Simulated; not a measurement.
# Hf2C, Hartree-Fock: a self-consistent calculation at fixed positions

Program: an electronic-structure code (development build), plane waves with its own PAW datasets. The cell is a known structure type with other elements put in, at an estimated volume. It was generated, and needn't be a real material.

## Input

Lengths are in Å, energies in eV and positions fractional. Keys for the starting density, mixing and convergence are left out.

```yaml
crystal:
  lattice:
    - [0.0, 2.730319, 2.730319]
    - [2.730319, 0.0, 2.730319]
    - [2.730319, 2.730319, 0.0]
  atoms:
    - { symbol: Hf, position: [0.25, 0.25, 0.25] }
    - { symbol: Hf, position: [0.75, 0.75, 0.75] }
    - { symbol: C, position: [0.0, 0.0, 0.0] }
kpoints:
  mp_grid: { grid: [3, 3, 3], shift: [0, 0, 0] }
magnetization:
  spin_polarized: false
scf:
  occupations: { method: cold, width: 0.2605 }
hamiltonian:
  pseudopotentials: { kind: paw }
  xc: hf
basis:
  ecutwfc: 420
```

## Result

The hybrid ran on the mesh above. Its free energy and density were then corrected to a 6×6×6 mesh, by adding the change that a PBE run showed between the two meshes.

- Free energy: -31434.9842 eV per cell, -10478.3281 eV per atom (its zero depends on the PAW datasets)
- Valence electrons: 56
- k-points at the start of the run: 4
- Spin: not polarised

Electrons near each atom are the smooth valence density's integral over a sphere (radii in Å: Hf 1.40, C 1.06). The spheres may overlap, only waves up to 11 Å⁻¹ are summed, and the values aren't ionic charges.

| Atom | Electrons |
|---|---|
| Hf 1 | 24.54 |
| Hf 2 | 24.54 |
| C 3 | 4.03 |

Long-wave Fourier components of the smooth valence density, as its integral over the cell times exp(-iG·r), in electrons:

| h k l | d, Å | Re | Im |
|---|---|---|---|
| 0 0 1 | 3.153 | 2.58 | 0.00 |
| 0 1 0 | 3.153 | 2.58 | 0.00 |
| 1 0 0 | 3.153 | 2.58 | 0.00 |
| 1 1 1 | 3.153 | 2.58 | 0.00 |
| 0 1 1 | 2.730 | -30.3 | 0.00 |
| 1 0 1 | 2.730 | -30.3 | 0.00 |
| 1 1 0 | 2.730 | -30.3 | 0.00 |
| 0 1 -1 | 1.931 | 24.2 | 0.00 |
| 1 0 -1 | 1.931 | 24.2 | 0.00 |
| 1 1 2 | 1.931 | 24.2 | 0.00 |
| 1 2 1 | 1.931 | 24.2 | 0.00 |
| 1 -1 0 | 1.931 | 24.2 | 0.00 |
| 2 1 1 | 1.931 | 24.2 | 0.00 |
| 0 1 2 | 1.646 | 0.51 | 0.00 |

This state isn't known to be the ground state.
